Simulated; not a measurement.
# P6Sr2, r2SCANh: a self-consistent calculation at fixed positions

Program: an electronic-structure code (development build), plane waves with its own PAW datasets. The cell is strained, with displaced atoms. It was generated, and needn't be a real material.

## Input

Lengths are in Å, energies in eV and positions fractional. Keys for the starting density, mixing and convergence are left out.

```yaml
crystal:
  lattice:
    - [4.646076, 3.682156, 0.012911]
    - [4.533109, -3.539567, 0.091246]
    - [2.200348, 0.091206, -5.294379]
  atoms:
    - { symbol: P, position: [0.024293, 0.030464, 0.698393] }
    - { symbol: P, position: [0.984069, 0.965175, 0.251982] }
    - { symbol: Sr, position: [0.384243, 0.308527, 0.863133] }
    - { symbol: Sr, position: [0.681905, 0.65405, 0.136785] }
    - { symbol: P, position: [0.35201, 0.868862, 0.743331] }
    - { symbol: P, position: [0.115181, 0.627886, 0.308114] }
    - { symbol: P, position: [0.636981, 0.121125, 0.337706] }
    - { symbol: P, position: [0.862841, 0.461694, 0.65658] }
kpoints:
  mp_grid: { grid: [2, 2, 2], shift: [0, 0, 0] }
magnetization:
  spin_polarized: false
scf:
  occupations: { method: cold, width: 0.0639 }
hamiltonian:
  pseudopotentials: { kind: paw }
  xc: r2scanh
basis:
  ecutwfc: 500
```

## Result

The hybrid ran on the mesh above. Its free energy and density were then corrected to a 3×4×4 mesh, by adding the change that an r2SCAN run showed between the two meshes.

- Free energy: -11667.7329 eV per cell, -1458.4666 eV per atom (its zero depends on the PAW datasets)
- Valence electrons: 50
- k-points at the start of the run: 8
- Spin: not polarised

Electrons near each atom are the smooth valence density's integral over a sphere (radii in Å: P 1.39, Sr 1.40). The spheres may overlap, only waves up to 11 Å⁻¹ are summed, and the values aren't ionic charges.

| Atom | Electrons |
|---|---|
| P 1 | 4.70 |
| P 2 | 5.24 |
| Sr 3 | 8.05 |
| Sr 4 | 8.07 |
| P 5 | 4.72 |
| P 6 | 5.10 |
| P 7 | 4.73 |
| P 8 | 4.58 |

Long-wave Fourier components of the smooth valence density, as the integral over the cell of the density times exp(-iG·r), in electrons:

| h k l | d, Å | Re | Im |
|---|---|---|---|
| 1 0 0 | 5.563 | -0.84 | 1.90 |
| 0 1 0 | 5.451 | -0.68 | 1.23 |
| 0 0 1 | 5.318 | 3.06 | -0.01 |
| 1 0 1 | 4.469 | 2.47 | -3.00 |
| 0 1 1 | 4.316 | 4.66 | 0.92 |
| 1 1 0 | 4.258 | -0.60 | 0.78 |
| 1 1 1 | 4.167 | -0.21 | -0.34 |
| 1 -1 0 | 3.609 | 5.86 | -5.49 |
| 0 1 -1 | 3.443 | -9.99 | -0.23 |
| 1 0 -1 | 3.424 | -12.6 | 1.60 |
| 1 -1 1 | 3.017 | 9.46 | -1.54 |
| 1 -1 -1 | 2.956 | 5.62 | -1.15 |
| 1 1 -1 | 2.846 | -3.49 | -0.23 |
| 2 1 1 | 2.816 | 7.90 | -1.82 |

This state isn't known to be the ground state.
